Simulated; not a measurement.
# YSi2, PBE: a self-consistent calculation at fixed positions

Program: an electronic-structure code (development build), plane waves with its own PAW datasets. The cell matches entry 4344493 of the Crystallography Open Database, at 0.978 times its volume per atom.

## Input

Lengths are in Å, energies in eV and positions fractional. Keys for the starting density, mixing and convergence are left out.

```yaml
crystal:
  lattice:
    - [3.801536, 0.0, 0.0]
    - [-1.900768, 3.29223, 0.0]
    - [0.0, 0.0, 4.109232]
  atoms:
    - { symbol: "Y", position: [0.0, 0.0, 0.0] }
    - { symbol: Si, position: [0.3333, 0.6667, 0.5] }
    - { symbol: Si, position: [0.6666, 0.3333, 0.5] }
kpoints:
  mp_grid: { grid: [6, 6, 5], shift: [0.0, 0.0, 0.5] }
magnetization:
  spin_polarized: false
scf:
  occupations: { method: fermi_dirac }
  lower_state_search: "off"
hamiltonian:
  pseudopotentials: { kind: paw }
  xc: pbe
basis:
  ecutwfc: 420
```

## Result

- Free energy: -5121.4919 eV per cell, -1707.1640 eV per atom (its zero depends on the PAW datasets)
- Energy extrapolated to zero smearing: -5121.4759 eV per cell
- Valence electrons: 19
- k-points at the start of the run: 39
- Spin: not polarised

Electrons near each atom are the smooth valence density's integral over a sphere (radii in Å: Y 1.40, Si 1.40). The spheres may overlap, only waves up to 11 Å⁻¹ are summed, and the values aren't ionic charges.

| Atom | Electrons |
|---|---|
| Y 1 | 9.05 |
| Si 2 | 4.02 |
| Si 3 | 4.02 |

Long-wave Fourier components of the smooth valence density, as its integral over the cell times exp(-iG·r), in electrons:

| h k l | d, Å | Re | Im |
|---|---|---|---|
| 0 0 1 | 4.109 | 2.99 | 0.00 |
| 0 1 0 | 3.292 | 4.42 | 0.00 |
| 1 0 0 | 3.292 | 4.42 | 0.00 |
| 1 -1 0 | 3.292 | 4.42 | 0.00 |
| 0 1 1 | 2.569 | 4.92 | 0.00 |
| 0 1 -1 | 2.569 | 4.92 | 0.00 |
| 1 0 1 | 2.569 | 4.92 | 0.00 |
| 1 0 -1 | 2.569 | 4.92 | 0.00 |
| 1 -1 1 | 2.569 | 4.92 | 0.00 |
| 1 -1 -1 | 2.569 | 4.92 | 0.00 |
| 0 0 2 | 2.055 | 3.13 | 0.00 |
| 1 1 0 | 1.901 | 2.41 | 0.00 |
| 1 -2 0 | 1.901 | 2.41 | 0.00 |
| 2 -1 0 | 1.901 | 2.41 | 0.00 |

This state isn't known to be the ground state.
